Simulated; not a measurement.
# Sr2MoMgO6, a composed functional: a self-consistent calculation at fixed positions

Program: an electronic-structure code (development build), plane waves with its own PAW datasets. The cell is disordered. It was generated, and needn't be a real material.

## Input

Lengths are in Å, energies in eV and positions fractional. Keys for the starting density, mixing and convergence are left out.

```yaml
crystal:
  lattice:
    - [5.442637, -1.287719, 0.379224]
    - [0.202072, 4.256009, 3.601564]
    - [0.906501, -1.156799, 4.806783]
  atoms:
    - { symbol: Sr, position: [0.777956, 0.63241, 0.921154] }
    - { symbol: Sr, position: [0.287367, 0.876734, 0.981837] }
    - { symbol: Mo, position: [0.452554, 0.489517, 0.610623] }
    - { symbol: Mg, position: [0.615056, 0.036548, 0.324916] }
    - { symbol: O, position: [0.255192, 0.123089, 0.283094] }
    - { symbol: O, position: [0.225076, 0.795381, 0.542373] }
    - { symbol: O, position: [0.255028, 0.38905, 0.344067] }
    - { symbol: O, position: [0.047328, 0.364276, 0.176109] }
    - { symbol: O, position: [0.012759, 0.502075, 0.530592] }
    - { symbol: O, position: [0.850153, 0.756297, 0.364679] }
kpoints:
  mp_grid: { grid: [4, 4, 4], shift: [0.5, 0.0, 0.5] }
magnetization:
  spin_polarized: false
scf:
  occupations: { method: fermi_dirac, width: 0.0956 }
  lower_state_search: "off"
hamiltonian:
  pseudopotentials: { kind: paw }
  xc: { exchange: r2scan, correlation: pbe }
basis:
  ecutwfc: 500
```

## Result

- Free energy: -17396.1436 eV per cell, -1739.6144 eV per atom (its zero depends on the PAW datasets)
- Energy extrapolated to zero smearing: -17396.0556 eV per cell
- Valence electrons: 80
- k-points at the start of the run: 32
- Spin: not polarised

Electrons near each atom are the smooth valence density's integral over a sphere (radii in Å: Sr 1.40, Mo 1.40, Mg 1.40, O 0.95). The spheres may overlap, only waves up to 11 Å⁻¹ are summed, and the values aren't ionic charges.

| Atom | Electrons |
|---|---|
| Sr 1 | 8.28 |
| Sr 2 | 8.29 |
| Mo 3 | 12.61 |
| Mg 4 | 9.27 |
| O 5 | 5.60 |
| O 6 | 5.69 |
| O 7 | 5.61 |
| O 8 | 5.57 |
| O 9 | 5.51 |
| O 10 | 5.65 |

Long-wave Fourier components of the smooth valence density, as its integral over the cell times exp(-iG·r), in electrons:

| h k l | d, Å | Re | Im |
|---|---|---|---|
| 1 0 0 | 5.167 | -3.16 | -11.3 |
| 0 1 0 | 4.807 | -9.83 | 6.96 |
| 0 1 1 | 4.429 | -2.75 | -10.7 |
| 0 0 1 | 4.161 | -14.5 | -12.4 |
| 1 -1 0 | 4.107 | 0.19 | -2.34 |
| 1 0 1 | 4.079 | 2.59 | -0.81 |
| 1 1 1 | 3.657 | 2.48 | 3.01 |
| 1 -1 -1 | 3.129 | -7.70 | -7.99 |
| 1 1 0 | 3.128 | -11.5 | 2.47 |
| 1 0 -1 | 2.770 | 3.87 | 7.43 |
| 0 2 1 | 2.766 | -5.87 | 0.73 |
| 1 -1 1 | 2.752 | 4.03 | -1.74 |
| 2 0 1 | 2.698 | -13.9 | 6.59 |
| 2 0 0 | 2.583 | -5.91 | 0.68 |

This state isn't known to be the ground state.
